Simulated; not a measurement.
# Cl8Ag2Au2, r2SCAN with spin-orbit coupling: a self-consistent calculation at fixed positions

Program: an electronic-structure code (development build), plane waves with its own PAW datasets. The cell is strained, with displaced atoms. It was generated, and needn't be a real material.

## Input

Lengths are in Å, energies in eV and positions fractional. Keys for the starting density, mixing and convergence are left out.

```yaml
crystal:
  lattice:
    - [0.016747, 4.253176, 0.026475]
    - [3.080517, -2.07849, 5.509861]
    - [10.172458, 2.132488, -5.490787]
  atoms:
    - { symbol: Cl, position: [0.2528, 0.133648, 0.137992] }
    - { symbol: Cl, position: [0.835436, 0.397238, 0.337266] }
    - { symbol: Cl, position: [0.649924, 0.872563, 0.864415] }
    - { symbol: Cl, position: [0.1821, 0.622439, 0.663429] }
    - { symbol: Cl, position: [0.23107, 0.315442, 0.919961] }
    - { symbol: Cl, position: [0.296294, 0.164286, 0.594587] }
    - { symbol: Cl, position: [0.784002, 0.67201, 0.088235] }
    - { symbol: Cl, position: [0.71648, 0.821173, 0.41572] }
    - { symbol: Ag, position: [0.720487, 0.255511, 0.752504] }
    - { symbol: Ag, position: [0.250321, 0.750656, 0.261013] }
    - { symbol: Au, position: [0.062055, 0.029979, 0.00063] }
    - { symbol: Au, position: [0.529289, 0.520242, 0.491141] }
kpoints:
  mp_grid: { grid: [5, 3, 2], shift: [0.0, 0.5, 0.5] }
magnetization:
  noncollinear: true
  spin_orbit: true
scf:
  occupations: { method: fermi_dirac }
hamiltonian:
  pseudopotentials: { kind: paw_fr }
  xc: r2scan
basis:
  ecutwfc: 500
```

## Result

- Free energy: -50137.8507 eV per cell, -4178.1542 eV per atom (its zero depends on the PAW datasets)
- Energy extrapolated to zero smearing: -50137.8436 eV per cell
- Valence electrons: 132
- k-points at the start of the run: 15
- Spin: spinor wavefunctions, with every site's spin moment under 0.01 μB

Electrons near each atom are the smooth valence density's integral over a sphere (radii in Å: Cl 1.28, Ag 1.40, Au 1.40). The spheres may overlap, only waves up to 11 Å⁻¹ are summed, and the values aren't ionic charges.

| Atom | Electrons |
|---|---|
| Cl 1 | 6.73 |
| Cl 2 | 6.23 |
| Cl 3 | 6.15 |
| Cl 4 | 6.13 |
| Cl 5 | 6.55 |
| Cl 6 | 6.14 |
| Cl 7 | 6.16 |
| Cl 8 | 6.44 |
| Ag 9 | 17.81 |
| Ag 10 | 17.83 |
| Au 11 | 18.55 |
| Au 12 | 17.99 |

Long-wave Fourier components of the smooth valence density, as its integral over the cell times exp(-iG·r), in electrons:

| h k l | d, Å | Re | Im |
|---|---|---|---|
| 0 0 1 | 11.558 | 1.09 | -0.97 |
| 0 1 0 | 6.327 | -1.15 | -0.45 |
| 0 0 2 | 5.779 | 2.85 | 3.82 |
| 0 1 1 | 5.582 | 63.6 | -5.93 |
| 0 1 -1 | 5.518 | 1.31 | -8.79 |
| 0 1 2 | 4.296 | -0.64 | -2.79 |
| 0 1 -2 | 4.238 | 6.16 | 1.19 |
| 1 0 1 | 3.992 | 6.73 | -12.4 |
| 1 0 0 | 3.985 | -2.89 | -4.04 |
| 1 -1 0 | 3.956 | 8.40 | -6.73 |
| 1 -1 1 | 3.952 | 3.41 | -3.69 |
| 0 0 3 | 3.853 | 4.80 | -2.77 |
| 1 0 2 | 3.592 | -13.1 | -5.86 |
| 1 0 -1 | 3.577 | 42.8 | -2.32 |

This state isn't known to be the ground state.
